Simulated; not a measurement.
# Ag4O8In4N, a composed functional: a self-consistent calculation at fixed positions

Program: an electronic-structure code (development build), plane waves with its own PAW datasets. The cell is a crystal's, with a point defect. It was generated, and needn't be a real material.

## Input

Lengths are in Å, energies in eV and positions fractional. Keys for the starting density, mixing and convergence are left out.

```yaml
crystal:
  lattice:
    - [4.864876, 2.978172, 0.076097]
    - [-3.097245, 5.703455, -0.056662]
    - [1.721895, 0.987793, 6.411157]
  atoms:
    - { symbol: Ag, position: [0.992299, 0.008836, 0.998291] }
    - { symbol: Ag, position: [0.995398, 0.51472, 0.994146] }
    - { symbol: Ag, position: [0.48405, 0.747394, 0.009464] }
    - { symbol: Ag, position: [0.492909, 0.2416, 0.015198] }
    - { symbol: O, position: [0.363791, 0.757944, 0.321563] }
    - { symbol: O, position: [0.366104, 0.246801, 0.331087] }
    - { symbol: O, position: [0.883459, 0.008509, 0.34311] }
    - { symbol: O, position: [0.886099, 0.520466, 0.319321] }
    - { symbol: O, position: [0.114989, 0.500682, 0.653717] }
    - { symbol: O, position: [0.125565, 0.989191, 0.663342] }
    - { symbol: O, position: [0.594175, 0.746615, 0.673318] }
    - { symbol: O, position: [0.588389, 0.257394, 0.67559] }
    - { symbol: In, position: [0.002774, 0.252182, 0.499675] }
    - { symbol: In, position: [0.008289, 0.748228, 0.509293] }
    - { symbol: In, position: [0.485759, 0.49568, 0.522752] }
    - { symbol: In, position: [0.524956, 0.996139, 0.508841] }
    - { symbol: "N", position: [0.757999, 0.76218, 0.299065] }
kpoints:
  mp_grid: { grid: [4, 3, 3], shift: [0.5, 0.5, 0.0] }
magnetization:
  spin_polarized: false
scf:
  occupations: { method: fermi_dirac }
  lower_state_search: "off"
hamiltonian:
  pseudopotentials: { kind: paw }
  xc: { exchange: r2scan, correlation: pbesol }
total_charge: 1
basis:
  ecutwfc: 500
```

## Result

- Free energy: -57879.6673 eV per cell, -3404.6863 eV per atom (its zero depends on the PAW datasets)
- Energy extrapolated to zero smearing: -57879.6414 eV per cell
- Valence electrons: 180
- k-points at the start of the run: 18
- Spin: not polarised

Electrons near each atom are the smooth valence density's integral over a sphere (radii in Å: Ag 1.40, O 0.95, In 1.40, N 1.02). The spheres may overlap, only waves up to 11 Å⁻¹ are summed, and the values aren't ionic charges.

| Atom | Electrons |
|---|---|
| Ag 1 | 17.94 |
| Ag 2 | 18.00 |
| Ag 3 | 18.09 |
| Ag 4 | 18.04 |
| O 5 | 5.71 |
| O 6 | 5.73 |
| O 7 | 5.74 |
| O 8 | 5.67 |
| O 9 | 5.80 |
| O 10 | 5.71 |
| O 11 | 5.74 |
| O 12 | 5.73 |
| In 13 | 11.57 |
| In 14 | 11.79 |
| In 15 | 11.69 |
| In 16 | 11.80 |
| N 17 | 4.58 |

Long-wave Fourier components of the smooth valence density, as its integral over the cell times exp(-iG·r), in electrons:

| h k l | d, Å | Re | Im |
|---|---|---|---|
| 0 1 0 | 6.481 | 0.86 | 6.00 |
| 0 0 1 | 6.383 | 0.63 | -3.50 |
| 1 0 0 | 5.418 | -0.01 | 0.46 |
| 1 0 1 | 4.954 | 2.99 | -1.13 |
| 0 1 -1 | 4.590 | -2.73 | 1.11 |
| 0 1 1 | 4.507 | 3.12 | -2.48 |
| 1 1 0 | 4.274 | -3.87 | 3.86 |
| 1 -1 0 | 4.049 | 2.12 | 0.74 |
| 1 1 1 | 4.006 | 1.79 | 2.71 |
| 1 -1 1 | 3.869 | -2.21 | -5.12 |
| 1 0 -1 | 3.616 | -3.96 | -0.11 |
| 0 2 0 | 3.240 | -3.90 | -4.89 |
| 1 1 -1 | 3.223 | 1.11 | -6.44 |
| 1 0 2 | 3.219 | -0.96 | 5.55 |

This state isn't known to be the ground state.
